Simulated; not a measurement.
# Ge6Ti10, a composed functional: a self-consistent calculation at fixed positions

Program: an electronic-structure code (development build), plane waves with its own PAW datasets. The cell is a crystal's, with a point defect. It was generated, and needn't be a real material.

## Input

Lengths are in Å, energies in eV and positions fractional. Keys for the starting density, mixing and convergence are left out.

```yaml
crystal:
  lattice:
    - [3.708047, 6.426844, 0.00186]
    - [-3.714108, 6.430343, 0.004904]
    - [-0.00211, 0.002706, 5.142635]
  atoms:
    - { symbol: Ge, position: [0.584908, 0.413901, 0.218279] }
    - { symbol: Ge, position: [0.594892, 0.007936, 0.704211] }
    - { symbol: Ge, position: [0.003303, 0.629537, 0.233723] }
    - { symbol: Ge, position: [0.4027, 0.592099, 0.77656] }
    - { symbol: Ge, position: [0.395247, 0.002916, 0.246202] }
    - { symbol: Ti, position: [0.001961, 0.396154, 0.764243] }
    - { symbol: Ti, position: [0.340741, 0.337326, 0.019844] }
    - { symbol: Ti, position: [0.669636, 0.681803, 0.481443] }
    - { symbol: Ge, position: [0.6646, 0.659287, 0.003244] }
    - { symbol: Ti, position: [0.356411, 0.314225, 0.54752] }
    - { symbol: Ti, position: [0.217194, 0.792604, 0.289431] }
    - { symbol: Ti, position: [0.235032, 0.999514, 0.737047] }
    - { symbol: Ti, position: [0.995965, 0.234612, 0.222481] }
    - { symbol: Ti, position: [0.784419, 0.207046, 0.773602] }
    - { symbol: Ti, position: [0.760954, 0.997116, 0.251477] }
    - { symbol: Ti, position: [0.018947, 0.759072, 0.773899] }
kpoints:
  mp_grid: { grid: [3, 3, 4], shift: [0.5, 0.0, 0.0] }
magnetization:
  spin_polarized: false
scf:
  occupations: { method: fermi_dirac }
  lower_state_search: "off"
hamiltonian:
  pseudopotentials: { kind: paw }
  xc: { exchange: rpw86, correlation: lyp }
basis:
  ecutwfc: 420
```

## Result

- Free energy: -51171.5258 eV per cell, -3198.2204 eV per atom (its zero depends on the PAW datasets)
- Energy extrapolated to zero smearing: -51171.2739 eV per cell
- Valence electrons: 204
- k-points at the start of the run: 19
- Spin: not polarised

Electrons near each atom are the smooth valence density's integral over a sphere (radii in Å: Ge 1.40, Ti 1.40). The spheres may overlap, only waves up to 11 Å⁻¹ are summed, and the values aren't ionic charges.

| Atom | Electrons |
|---|---|
| Ge 1 | 13.46 |
| Ge 2 | 13.60 |
| Ge 3 | 13.47 |
| Ge 4 | 13.47 |
| Ge 5 | 13.46 |
| Ti 6 | 11.29 |
| Ti 7 | 11.46 |
| Ti 8 | 11.29 |
| Ge 9 | 13.36 |
| Ti 10 | 11.48 |
| Ti 11 | 11.06 |
| Ti 12 | 11.03 |
| Ti 13 | 11.01 |
| Ti 14 | 11.02 |
| Ti 15 | 11.09 |
| Ti 16 | 11.07 |

Long-wave Fourier components of the smooth valence density, as its integral over the cell times exp(-iG·r), in electrons:

| h k l | d, Å | Re | Im |
|---|---|---|---|
| 0 1 0 | 6.431 | -5.77 | 4.06 |
| 1 1 0 | 6.429 | -7.83 | 2.57 |
| 1 0 0 | 6.425 | -15.2 | 0.03 |
| 0 0 1 | 5.143 | 7.23 | -2.06 |
| 0 1 1 | 4.019 | -7.99 | -1.64 |
| 1 1 1 | 4.018 | 2.14 | -1.50 |
| 1 0 -1 | 4.015 | -0.42 | 4.97 |
| 1 0 1 | 4.015 | 5.89 | 1.09 |
| 0 1 -1 | 4.014 | -16.5 | -1.75 |
| 1 1 -1 | 4.014 | 7.85 | -5.08 |
| 1 2 0 | 3.713 | -7.95 | -2.49 |
| 1 -1 0 | 3.711 | -0.11 | -5.12 |
| 2 1 0 | 3.710 | 0.18 | -1.55 |
| 0 2 0 | 3.215 | -1.08 | -7.14 |

This state isn't known to be the ground state.
